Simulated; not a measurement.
# Zr6Ni12, PBE: a self-consistent calculation at fixed positions

Program: an electronic-structure code (development build), plane waves with its own PAW datasets. The cell is a slab in vacuum. It was generated, and needn't be a real material.

## Input

Lengths are in Å, energies in eV and positions fractional. Keys for the starting density, mixing and convergence are left out.

```yaml
crystal:
  lattice:
    - [8.692698, 0.0, 0.0]
    - [-1.461479, -4.904298, 0.0]
    - [0.0, 0.0, 15.109451]
  atoms:
    - { symbol: Zr, position: [0.650944, 0.243862, 0.114911] }
    - { symbol: Zr, position: [0.19224, 0.490265, 0.246225] }
    - { symbol: Zr, position: [0.75287, 0.727792, 0.37534] }
    - { symbol: Zr, position: [0.001364, 0.405963, 0.084968] }
    - { symbol: Zr, position: [0.540723, 0.69766, 0.210264] }
    - { symbol: Zr, position: [0.069631, 0.908463, 0.340789] }
    - { symbol: Ni, position: [0.525183, 0.666198, 0.019969] }
    - { symbol: Ni, position: [0.098138, 0.925559, 0.169101] }
    - { symbol: Ni, position: [0.639611, 0.208166, 0.309522] }
    - { symbol: Ni, position: [0.823559, 0.844236, 0.089681] }
    - { symbol: Ni, position: [0.361287, 0.045568, 0.224123] }
    - { symbol: Ni, position: [0.902239, 0.330828, 0.359604] }
    - { symbol: Ni, position: [0.288371, 0.849663, 0.092878] }
    - { symbol: Ni, position: [0.861282, 0.09743, 0.223081] }
    - { symbol: Ni, position: [0.394005, 0.323812, 0.368317] }
    - { symbol: Ni, position: [0.302554, 0.298635, 0.091857] }
    - { symbol: Ni, position: [0.865578, 0.586912, 0.24729] }
    - { symbol: Ni, position: [0.38418, 0.855054, 0.377563] }
kpoints:
  mp_grid: { grid: [2, 4, 1], shift: [0.0, 0.5, 0.0] }
magnetization:
  spin_polarized: false
scf:
  occupations: { method: fermi_dirac }
  lower_state_search: "off"
hamiltonian:
  pseudopotentials: { kind: paw }
  xc: pbe
basis:
  ecutwfc: 420
```

## Result

- Free energy: -95173.1128 eV per cell, -5287.3952 eV per atom (its zero depends on the PAW datasets)
- Energy extrapolated to zero smearing: -95172.6992 eV per cell
- Valence electrons: 288
- k-points at the start of the run: 4
- Spin: not polarised

Electrons near each atom are the smooth valence density's integral over a sphere (radii in Å: Zr 1.40, Ni 1.38). The spheres may overlap, only waves up to 11 Å⁻¹ are summed, and the values aren't ionic charges.

| Atom | Electrons |
|---|---|
| Zr 1 | 9.93 |
| Zr 2 | 10.02 |
| Zr 3 | 10.13 |
| Zr 4 | 9.96 |
| Zr 5 | 9.98 |
| Zr 6 | 10.15 |
| Ni 7 | 17.21 |
| Ni 8 | 18.03 |
| Ni 9 | 17.70 |
| Ni 10 | 17.45 |
| Ni 11 | 17.90 |
| Ni 12 | 17.75 |
| Ni 13 | 17.82 |
| Ni 14 | 17.90 |
| Ni 15 | 17.40 |
| Ni 16 | 17.61 |
| Ni 17 | 18.12 |
| Ni 18 | 17.37 |

Long-wave Fourier components of the smooth valence density, as its integral over the cell times exp(-iG·r), in electrons:

| h k l | d, Å | Re | Im |
|---|---|---|---|
| 0 0 1 | 15.110 | 42.0 | -210 |
| 1 0 0 | 8.331 | -9.07 | -3.49 |
| 0 0 2 | 7.555 | -55.6 | -19.9 |
| 1 0 1 | 7.295 | -0.35 | -15.6 |
| 1 0 -1 | 7.295 | -2.05 | -4.89 |
| 1 0 2 | 5.596 | -40.4 | -28.1 |
| 1 0 -2 | 5.596 | -6.57 | 3.48 |
| 0 0 3 | 5.037 | 30.7 | -39.4 |
| 0 1 0 | 4.904 | 21.1 | 3.12 |
| 1 -1 0 | 4.879 | -2.55 | -17.2 |
| 0 1 1 | 4.665 | -2.53 | -0.51 |
| 0 1 -1 | 4.665 | 15.0 | 45.1 |
| 1 -1 1 | 4.643 | 0.50 | 22.1 |
| 1 -1 -1 | 4.643 | 48.2 | -2.57 |

This state isn't known to be the ground state.
